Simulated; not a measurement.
# S8Y4K2Cu2, a composed functional: a self-consistent calculation at fixed positions

Program: an electronic-structure code (development build), plane waves with its own PAW datasets. The cell matches entry 1533259 of the Crystallography Open Database, at 1.002 times its volume per atom.

## Input

Lengths are in Å, energies in eV and positions fractional. Keys for the starting density, mixing and convergence are left out.

```yaml
crystal:
  lattice:
    - [3.950421, 0.0, 0.0]
    - [1.97521, -6.677437, 0.0]
    - [0.0, 0.0, -13.678112]
  atoms:
    - { symbol: S, position: [0.26425, 0.4715, 0.38935] }
    - { symbol: S, position: [0.73575, 0.5285, 0.88935] }
    - { symbol: S, position: [0.73575, 0.5285, 0.61065] }
    - { symbol: S, position: [0.26425, 0.4715, 0.11065] }
    - { symbol: "Y", position: [0.36578, 0.26844, 0.93685] }
    - { symbol: "Y", position: [0.63422, 0.73156, 0.43685] }
    - { symbol: "Y", position: [0.63422, 0.73156, 0.06315] }
    - { symbol: "Y", position: [0.36578, 0.26844, 0.56315] }
    - { symbol: S, position: [0.0, 0.0, 0.0] }
    - { symbol: S, position: [0.0, 0.0, 0.5] }
    - { symbol: K, position: [0.11015, 0.7797, 0.75] }
    - { symbol: K, position: [0.88985, 0.2203, 0.25] }
    - { symbol: S, position: [0.43252, 0.13496, 0.75] }
    - { symbol: S, position: [0.56748, 0.86504, 0.25] }
    - { symbol: Cu, position: [0.83744, 0.32512, 0.75] }
    - { symbol: Cu, position: [0.16256, 0.67488, 0.25] }
kpoints:
  mp_grid: { grid: [5, 3, 2], shift: [0.5, 0.5, 0.0] }
magnetization:
  spin_polarized: false
scf:
  occupations: { method: fermi_dirac }
  lower_state_search: "off"
hamiltonian:
  pseudopotentials: { kind: paw }
  xc: { exchange: { pbe: 0.89, b88: 0.11 }, correlation: lyp }
basis:
  ecutwfc: 420
```

## Result

- Free energy: -38984.2900 eV per cell, -2436.5181 eV per atom (its zero depends on the PAW datasets)
- Energy extrapolated to zero smearing: -38984.2896 eV per cell
- Valence electrons: 148
- k-points at the start of the run: 16
- Spin: not polarised

Electrons near each atom are the smooth valence density's integral over a sphere (radii in Å: S 1.32, Y 1.40, K 1.40, Cu 1.40). The spheres may overlap, only waves up to 11 Å⁻¹ are summed, and the values aren't ionic charges.

| Atom | Electrons |
|---|---|
| S 1 | 5.50 |
| S 2 | 5.50 |
| S 3 | 5.50 |
| S 4 | 5.50 |
| Y 5 | 8.87 |
| Y 6 | 8.87 |
| Y 7 | 8.87 |
| Y 8 | 8.87 |
| S 9 | 5.41 |
| S 10 | 5.41 |
| K 11 | 7.87 |
| K 12 | 7.87 |
| S 13 | 5.50 |
| S 14 | 5.50 |
| Cu 15 | 18.74 |
| Cu 16 | 18.74 |

Long-wave Fourier components of the smooth valence density, as its integral over the cell times exp(-iG·r), in electrons:

| h k l | d, Å | Re | Im |
|---|---|---|---|
| 0 0 2 | 6.839 | -22.0 | 0.00 |
| 0 1 0 | 6.677 | -20.7 | 0.00 |
| 0 1 1 | 6.001 | 35.2 | 0.00 |
| 0 1 -1 | 6.001 | -35.2 | 0.00 |
| 0 1 2 | 4.778 | 10.1 | 0.00 |
| 0 1 -2 | 4.778 | 10.1 | 0.00 |
| 1 0 0 | 3.788 | 7.95 | 0.00 |
| 1 1 0 | 3.788 | 7.95 | 0.00 |
| 0 1 3 | 3.765 | -0.23 | 0.00 |
| 0 1 -3 | 3.765 | 0.23 | 0.00 |
| 1 1 1 | 3.651 | 18.1 | 0.00 |
| 1 1 -1 | 3.651 | -18.1 | 0.00 |
| 1 0 1 | 3.651 | -18.1 | 0.00 |
| 1 0 -1 | 3.651 | 18.1 | 0.00 |

This state isn't known to be the ground state.
